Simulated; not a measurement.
# B3GaO6, PBE: a self-consistent calculation at fixed positions

Program: an electronic-structure code (development build), plane waves with its own PAW datasets. The cell is a known structure type with other elements put in, then strained and with its atoms displaced. It was generated, and needn't be a real material.

## Input

Lengths are in Å, energies in eV and positions fractional. Keys for the starting density, mixing and convergence are left out.

```yaml
crystal:
  lattice:
    - [3.275226, 2.340263, 0.049867]
    - [3.304112, -2.381433, 0.070553]
    - [1.514102, 0.015829, -6.062265]
  atoms:
    - { symbol: B, position: [0.715275, 0.28665, 0.496105] }
    - { symbol: B, position: [0.296049, 0.177109, 0.322783] }
    - { symbol: B, position: [0.810346, 0.699683, 0.698281] }
    - { symbol: Ga, position: [0.010157, 0.972097, 0.006712] }
    - { symbol: O, position: [0.389274, 0.31829, 0.452012] }
    - { symbol: O, position: [0.686839, 0.595232, 0.55667] }
    - { symbol: O, position: [0.501804, 0.081835, 0.130992] }
    - { symbol: O, position: [0.920743, 0.507488, 0.868234] }
    - { symbol: O, position: [0.776511, 0.002967, 0.690289] }
    - { symbol: O, position: [0.986228, 0.190773, 0.306687] }
kpoints:
  mp_grid: { grid: [5, 5, 3], shift: [0.5, 0.0, 0.0] }
magnetization:
  spin_polarized: false
scf:
  occupations: { method: fermi_dirac }
  lower_state_search: "off"
hamiltonian:
  pseudopotentials: { kind: paw }
  xc: pbe
basis:
  ecutwfc: 420
```

## Result

- Free energy: -7657.2593 eV per cell, -765.7259 eV per atom (its zero depends on the PAW datasets)
- Energy extrapolated to zero smearing: -7657.2591 eV per cell
- Valence electrons: 58
- k-points at the start of the run: 38
- Spin: not polarised

Electrons near each atom are the smooth valence density's integral over a sphere (radii in Å: B 1.15, Ga 1.40, O 0.95). The spheres may overlap, only waves up to 11 Å⁻¹ are summed, and the values aren't ionic charges.

| Atom | Electrons |
|---|---|
| B 1 | 5.90 |
| B 2 | 6.68 |
| B 3 | 7.30 |
| Ga 4 | 11.73 |
| O 5 | 6.23 |
| O 6 | 6.21 |
| O 7 | 5.83 |
| O 8 | 5.90 |
| O 9 | 6.17 |
| O 10 | 6.15 |

Long-wave Fourier components of the smooth valence density, as its integral over the cell times exp(-iG·r), in electrons:

| h k l | d, Å | Re | Im |
|---|---|---|---|
| 0 0 1 | 6.089 | 0.29 | -0.11 |
| 0 1 0 | 3.828 | 9.50 | -8.62 |
| 1 0 0 | 3.777 | 9.00 | 10.3 |
| 0 1 1 | 3.444 | 1.69 | -1.14 |
| 1 0 1 | 3.430 | 2.00 | 0.64 |
| 1 1 0 | 3.206 | 0.19 | 1.55 |
| 1 1 1 | 3.143 | 1.90 | -0.65 |
| 0 1 -1 | 3.069 | 21.7 | 10.1 |
| 0 0 2 | 3.044 | 8.17 | -1.01 |
| 1 0 -1 | 3.027 | 21.7 | -6.48 |
| 1 1 -1 | 2.606 | 6.13 | 2.49 |
| 1 0 2 | 2.550 | 6.23 | 5.37 |
| 0 1 2 | 2.546 | 5.08 | -6.14 |
| 1 1 2 | 2.506 | 11.3 | 0.60 |

This state isn't known to be the ground state.
